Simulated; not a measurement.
# Pb4O2F2Cl2, PBE: a self-consistent calculation at fixed positions

Program: an electronic-structure code (development build), plane waves with its own PAW datasets. The cell is strained, with displaced atoms. It was generated, and needn't be a real material.

## Input

Lengths are in Å, energies in eV and positions fractional. Keys for the starting density, mixing and convergence are left out.

```yaml
crystal:
  lattice:
    - [-5.737483, -0.001379, -0.000467]
    - [-0.001379, -5.728733, 0.001676]
    - [0.001202, 2.862529, 6.281098]
  atoms:
    - { symbol: Pb, position: [0.831987, 0.89343, 0.271689] }
    - { symbol: Pb, position: [0.201543, 0.360061, 0.300892] }
    - { symbol: Pb, position: [0.761349, 0.614847, 0.693655] }
    - { symbol: Pb, position: [0.237235, 0.08795, 0.716759] }
    - { symbol: O, position: [0.959216, 0.252245, 0.54534] }
    - { symbol: O, position: [0.028309, 0.716594, 0.510052] }
    - { symbol: F, position: [0.490677, 0.296696, 0.515392] }
    - { symbol: F, position: [0.507023, 0.751333, 0.517372] }
    - { symbol: Cl, position: [0.790771, 0.233025, 0.00916] }
    - { symbol: Cl, position: [0.278239, 0.736086, 0.026512] }
kpoints:
  mp_grid: { grid: [3, 4, 3], shift: [0.5, 0.5, 0.0] }
magnetization:
  spin_polarized: false
scf:
  occupations: { method: fermi_dirac }
  lower_state_search: "off"
hamiltonian:
  pseudopotentials: { kind: paw }
  xc: pbe
basis:
  ecutwfc: 420
```

## Result

- Free energy: -52540.3116 eV per cell, -5254.0312 eV per atom (its zero depends on the PAW datasets)
- Energy extrapolated to zero smearing: -52540.3116 eV per cell
- Valence electrons: 96
- k-points at the start of the run: 18
- Spin: not polarised

Electrons near each atom are the smooth valence density's integral over a sphere (radii in Å: Pb 1.40, O 0.95, F 0.96, Cl 1.28). The spheres may overlap, only waves up to 11 Å⁻¹ are summed, and the values aren't ionic charges.

| Atom | Electrons |
|---|---|
| Pb 1 | 11.83 |
| Pb 2 | 11.93 |
| Pb 3 | 12.03 |
| Pb 4 | 11.83 |
| O 5 | 5.64 |
| O 6 | 5.66 |
| F 7 | 6.69 |
| F 8 | 6.70 |
| Cl 9 | 6.19 |
| Cl 10 | 6.17 |

Long-wave Fourier components of the smooth valence density, as its integral over the cell times exp(-iG·r), in electrons:

| h k l | d, Å | Re | Im |
|---|---|---|---|
| 0 0 1 | 6.282 | -24.0 | 1.76 |
| 1 0 0 | 5.737 | 8.90 | -0.68 |
| 0 1 0 | 5.214 | -0.32 | 0.04 |
| 0 1 -1 | 5.211 | 5.84 | 0.71 |
| 1 0 -1 | 4.237 | 1.70 | 5.69 |
| 1 0 1 | 4.236 | -0.27 | -5.42 |
| 1 1 0 | 3.859 | -9.37 | -3.21 |
| 1 1 -1 | 3.859 | -14.4 | 1.63 |
| 1 -1 0 | 3.858 | 14.8 | -0.08 |
| 1 -1 1 | 3.857 | 10.4 | 1.73 |
| 0 1 1 | 3.382 | 3.74 | -0.62 |
| 0 1 -2 | 3.380 | -9.45 | 0.33 |
| 0 0 2 | 3.141 | -0.09 | -8.58 |
| 1 1 1 | 2.914 | 31.1 | -0.74 |

This state isn't known to be the ground state.
